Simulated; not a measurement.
# Cu4Ce2, r2SCAN: a self-consistent calculation at fixed positions

Program: an electronic-structure code (development build), plane waves with its own PAW datasets. The cell matches entry 2310301 of the Crystallography Open Database, at 0.976 times its volume per atom.

## Input

Lengths are in Å, energies in eV and positions fractional. Keys for the starting density, mixing and convergence are left out.

```yaml
crystal:
  lattice:
    - [-2.19698705, 3.49633379, 3.73934138]
    - [2.19698705, -3.49633379, 3.73934138]
    - [2.19698705, 3.49633379, -3.73934138]
  atoms:
    - { symbol: Cu, position: [0.2158, 0.1648, 0.051] }
    - { symbol: Cu, position: [0.6138, 0.1648, 0.449] }
    - { symbol: Cu, position: [0.7842, 0.8352, 0.949] }
    - { symbol: Cu, position: [0.3862, 0.8352, 0.551] }
    - { symbol: Ce, position: [0.7877, 0.5377, 0.25] }
    - { symbol: Ce, position: [0.2123, 0.4623, 0.75] }
kpoints:
  mp_grid: { grid: [4, 5, 5], shift: [0.0, 0.5, 0.5] }
magnetization:
  spin_polarized: false
scf:
  occupations: { method: methfessel_paxton, width: 0.2696 }
  lower_state_search: "off"
hamiltonian:
  pseudopotentials: { kind: paw }
  xc: r2scan
basis:
  ecutwfc: 500
```

## Result

- Free energy: -39704.7971 eV per cell, -6617.4662 eV per atom (its zero depends on the PAW datasets)
- Energy extrapolated to zero smearing: -39704.8380 eV per cell
- Valence electrons: 100
- k-points at the start of the run: 51
- Spin: not polarised

Electrons near each atom are the smooth valence density's integral over a sphere (radii in Å: Cu 1.40, Ce 1.40). The spheres may overlap, only waves up to 11 Å⁻¹ are summed, and the values aren't ionic charges.

| Atom | Electrons |
|---|---|
| Cu 1 | 18.62 |
| Cu 2 | 18.62 |
| Cu 3 | 18.62 |
| Cu 4 | 18.62 |
| Ce 5 | 9.38 |
| Ce 6 | 9.38 |

Long-wave Fourier components of the smooth valence density, as its integral over the cell times exp(-iG·r), in electrons:

| h k l | d, Å | Re | Im |
|---|---|---|---|
| 0 1 -1 | 5.108 | 14.8 | 0.00 |
| 1 0 0 | 5.108 | -14.8 | 0.00 |
| 0 1 0 | 3.788 | 20.4 | 0.00 |
| 1 0 -1 | 3.788 | 20.4 | 0.00 |
| 1 1 -1 | 3.739 | -19.4 | 0.00 |
| 1 -1 1 | 3.496 | 38.5 | 0.00 |
| 0 2 -1 | 2.637 | 18.2 | 0.00 |
| 2 0 -1 | 2.637 | -18.2 | 0.00 |
| 1 1 0 | 2.637 | -18.2 | 0.00 |
| 1 1 -2 | 2.637 | 18.2 | 0.00 |
| 1 -2 1 | 2.569 | 28.5 | 0.00 |
| 2 -1 0 | 2.569 | 28.5 | 0.00 |
| 0 1 -2 | 2.569 | 28.5 | 0.00 |
| 1 0 1 | 2.569 | 28.5 | 0.00 |

This state isn't known to be the ground state.
